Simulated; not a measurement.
# Yb2In5Co2Sb5, PBE: a self-consistent calculation at fixed positions

Program: an electronic-structure code (development build), plane waves with its own PAW datasets. The cell is a stack of two films. It was generated, and needn't be a real material.

## Input

Lengths are in Å, energies in eV and positions fractional. Keys for the starting density, mixing and convergence are left out.

```yaml
crystal:
  lattice:
    - [4.559644, 0.02691, 0.055844]
    - [0.02691, 4.589411, -0.069999]
    - [0.18521, -0.232154, 15.587079]
  atoms:
    - { symbol: Yb, position: [0.74267, 0.834709, 0.086191] }
    - { symbol: In, position: [0.239854, 0.369858, 0.074758] }
    - { symbol: In, position: [0.238807, 0.905413, 0.228552] }
    - { symbol: In, position: [0.718985, 0.383775, 0.218831] }
    - { symbol: In, position: [0.258683, 0.785632, 0.41209] }
    - { symbol: In, position: [0.722006, 0.37214, 0.400423] }
    - { symbol: Co, position: [0.779242, 0.844329, 0.322686] }
    - { symbol: Yb, position: [0.889904, 0.326707, 0.569571] }
    - { symbol: Sb, position: [0.381481, 0.830455, 0.571144] }
    - { symbol: Sb, position: [0.398737, 0.294628, 0.713885] }
    - { symbol: Sb, position: [0.907207, 0.785191, 0.716434] }
    - { symbol: Sb, position: [0.400671, 0.344158, 0.920567] }
    - { symbol: Sb, position: [0.903796, 0.809747, 0.906092] }
    - { symbol: Co, position: [0.84633, 0.326944, 0.8076] }
kpoints:
  mp_grid: { grid: [4, 4, 2], shift: [0.0, 0.5, 0.5] }
magnetization:
  spin_polarized: false
scf:
  occupations: { method: fermi_dirac }
  lower_state_search: "off"
hamiltonian:
  pseudopotentials: { kind: paw }
  xc: pbe
basis:
  ecutwfc: 420
```

## Result

- Free energy: -98252.9592 eV per cell, -7018.0685 eV per atom (its zero depends on the PAW datasets)
- Energy extrapolated to zero smearing: -98252.7765 eV per cell
- Valence electrons: 222
- k-points at the start of the run: 16
- Spin: not polarised

Electrons near each atom are the smooth valence density's integral over a sphere (radii in Å: Yb 1.40, In 1.40, Co 1.39, Sb 1.40). The spheres may overlap, only waves up to 11 Å⁻¹ are summed, and the values aren't ionic charges.

| Atom | Electrons |
|---|---|
| Yb 1 | 22.13 |
| In 2 | 11.65 |
| In 3 | 11.53 |
| In 4 | 11.56 |
| In 5 | 11.64 |
| In 6 | 11.66 |
| Co 7 | 16.68 |
| Yb 8 | 22.14 |
| Sb 9 | 13.27 |
| Sb 10 | 13.15 |
| Sb 11 | 13.14 |
| Sb 12 | 13.17 |
| Sb 13 | 13.12 |
| Co 14 | 16.69 |

Long-wave Fourier components of the smooth valence density, as its integral over the cell times exp(-iG·r), in electrons:

| h k l | d, Å | Re | Im |
|---|---|---|---|
| 0 0 1 | 15.578 | -2.75 | 3.66 |
| 0 0 2 | 7.789 | -7.07 | -6.90 |
| 0 0 3 | 5.193 | 1.42 | -0.52 |
| 0 1 0 | 4.588 | -5.72 | 4.49 |
| 1 0 0 | 4.558 | 14.6 | 40.5 |
| 0 1 -1 | 4.437 | -28.9 | 19.3 |
| 1 0 1 | 4.404 | 2.56 | 14.3 |
| 0 1 1 | 4.365 | 31.1 | -14.1 |
| 1 0 -1 | 4.346 | -8.96 | -9.51 |
| 0 1 -2 | 4.006 | -2.58 | 5.90 |
| 1 0 2 | 3.977 | -11.2 | -10.1 |
| 0 1 2 | 3.901 | -7.04 | -1.04 |
| 0 0 4 | 3.895 | -17.6 | -23.2 |
| 1 0 -2 | 3.893 | 1.44 | -14.5 |

This state isn't known to be the ground state.
